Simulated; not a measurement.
# TaSb, PBE: a self-consistent calculation at fixed positions

Program: an electronic-structure code (development build), plane waves with its own PAW datasets. The cell is a known structure type with other elements put in, then strained and with its atoms displaced. It was generated, and needn't be a real material.

## Input

Lengths are in Å, energies in eV and positions fractional. Keys for the starting density, mixing and convergence are left out.

```yaml
crystal:
  lattice:
    - [1.91981, 3.302464, -0.011664]
    - [-1.945892, 3.317522, -0.018903]
    - [0.01519, -2.222498, 3.46079]
  atoms:
    - { symbol: Ta, position: [0.801086, 0.14229, 0.975034] }
    - { symbol: Sb, position: [0.511362, 0.563153, 0.570005] }
kpoints:
  mp_grid: { grid: [6, 6, 5], shift: [0.5, 0.5, 0.0] }
magnetization:
  spin_polarized: false
scf:
  occupations: { method: fermi_dirac }
  lower_state_search: "off"
hamiltonian:
  pseudopotentials: { kind: paw }
  xc: pbe
basis:
  ecutwfc: 420
```

## Result

- Free energy: -16413.7506 eV per cell, -8206.8753 eV per atom (its zero depends on the PAW datasets)
- Energy extrapolated to zero smearing: -16413.7184 eV per cell
- Valence electrons: 28
- k-points at the start of the run: 90
- Spin: not polarised

Electrons near each atom are the smooth valence density's integral over a sphere (radii in Å: Ta 1.40, Sb 1.40). The spheres may overlap, only waves up to 11 Å⁻¹ are summed, and the values aren't ionic charges.

| Atom | Electrons |
|---|---|
| Ta 1 | 11.43 |
| Sb 2 | 13.69 |

Long-wave Fourier components of the smooth valence density, as its integral over the cell times exp(-iG·r), in electrons:

| h k l | d, Å | Re | Im |
|---|---|---|---|
| 0 0 1 | 3.450 | -1.46 | 5.48 |
| 0 1 0 | 3.179 | -4.25 | -1.89 |
| 1 0 0 | 3.166 | -7.18 | 7.40 |
| 1 1 -1 | 3.161 | -2.48 | 1.66 |
| 0 1 -1 | 2.822 | 11.4 | -4.92 |
| 1 0 -1 | 2.800 | 10.6 | 8.35 |
| 1 1 0 | 2.777 | 12.9 | -1.63 |
| 1 1 -2 | 2.048 | 9.03 | 2.55 |
| 1 0 1 | 2.041 | 5.83 | 0.62 |
| 0 1 1 | 2.040 | 6.64 | -6.84 |
| 1 -1 0 | 1.933 | 3.55 | 4.54 |
| 1 2 -1 | 1.923 | 7.44 | -4.28 |
| 2 1 -1 | 1.910 | 5.90 | 2.62 |
| 0 1 -2 | 1.767 | -3.38 | -4.72 |

This state isn't known to be the ground state.
